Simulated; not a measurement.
# CaPdMo3, PBE: a self-consistent calculation at fixed positions

Program: an electronic-structure code (development build), plane waves with its own PAW datasets. The cell is a known structure type with other elements put in, at an estimated volume. It was generated, and needn't be a real material.

## Input

Lengths are in Å, energies in eV and positions fractional. Keys for the starting density, mixing and convergence are left out.

```yaml
crystal:
  lattice:
    - [0.0, 4.321177, 0.0]
    - [4.321177, 0.0, 0.0]
    - [2.160588, 2.160588, -5.06543]
  atoms:
    - { symbol: Ca, position: [0.0, 0.0, 0.0] }
    - { symbol: Pd, position: [0.642, 0.642, 0.716] }
    - { symbol: Mo, position: [0.745, 0.245, 0.51] }
    - { symbol: Mo, position: [0.245, 0.745, 0.51] }
    - { symbol: Mo, position: [0.409, 0.409, 0.182] }
kpoints:
  mp_grid: { grid: [5, 5, 4], shift: [0.5, 0.5, 0.5] }
magnetization:
  spin_polarized: false
scf:
  occupations: { method: fermi_dirac }
  lower_state_search: "off"
hamiltonian:
  pseudopotentials: { kind: paw }
  xc: pbe
basis:
  ecutwfc: 420
```

## Result

- Free energy: -23654.5949 eV per cell, -4730.9190 eV per atom (its zero depends on the PAW datasets)
- Energy extrapolated to zero smearing: -23654.5291 eV per cell
- Valence electrons: 70
- k-points at the start of the run: 30
- Spin: not polarised

Electrons near each atom are the smooth valence density's integral over a sphere (radii in Å: Ca 1.40, Pd 1.40, Mo 1.40). The spheres may overlap, only waves up to 11 Å⁻¹ are summed, and the values aren't ionic charges.

| Atom | Electrons |
|---|---|
| Ca 1 | 8.54 |
| Pd 2 | 18.11 |
| Mo 3 | 12.81 |
| Mo 4 | 12.81 |
| Mo 5 | 12.78 |

Long-wave Fourier components of the smooth valence density, as its integral over the cell times exp(-iG·r), in electrons:

| h k l | d, Å | Re | Im |
|---|---|---|---|
| 0 0 1 | 5.065 | -13.1 | 6.05 |
| 0 1 0 | 3.975 | -10.0 | 5.45 |
| 0 1 1 | 3.975 | -10.0 | -5.45 |
| 1 0 0 | 3.975 | -10.0 | 5.45 |
| 1 0 1 | 3.975 | -10.0 | -5.45 |
| 1 1 1 | 3.055 | 9.55 | 0.00 |
| 1 -1 0 | 3.055 | 9.55 | 0.00 |
| 0 1 2 | 2.661 | 15.4 | 1.93 |
| 1 0 2 | 2.661 | 15.4 | 1.93 |
| 0 1 -1 | 2.661 | 15.4 | -1.93 |
| 1 0 -1 | 2.661 | 15.4 | -1.93 |
| 1 1 0 | 2.616 | 18.5 | -3.24 |
| 1 1 2 | 2.616 | 18.5 | 3.24 |
| 1 -1 1 | 2.616 | 18.5 | 3.24 |

This state isn't known to be the ground state.
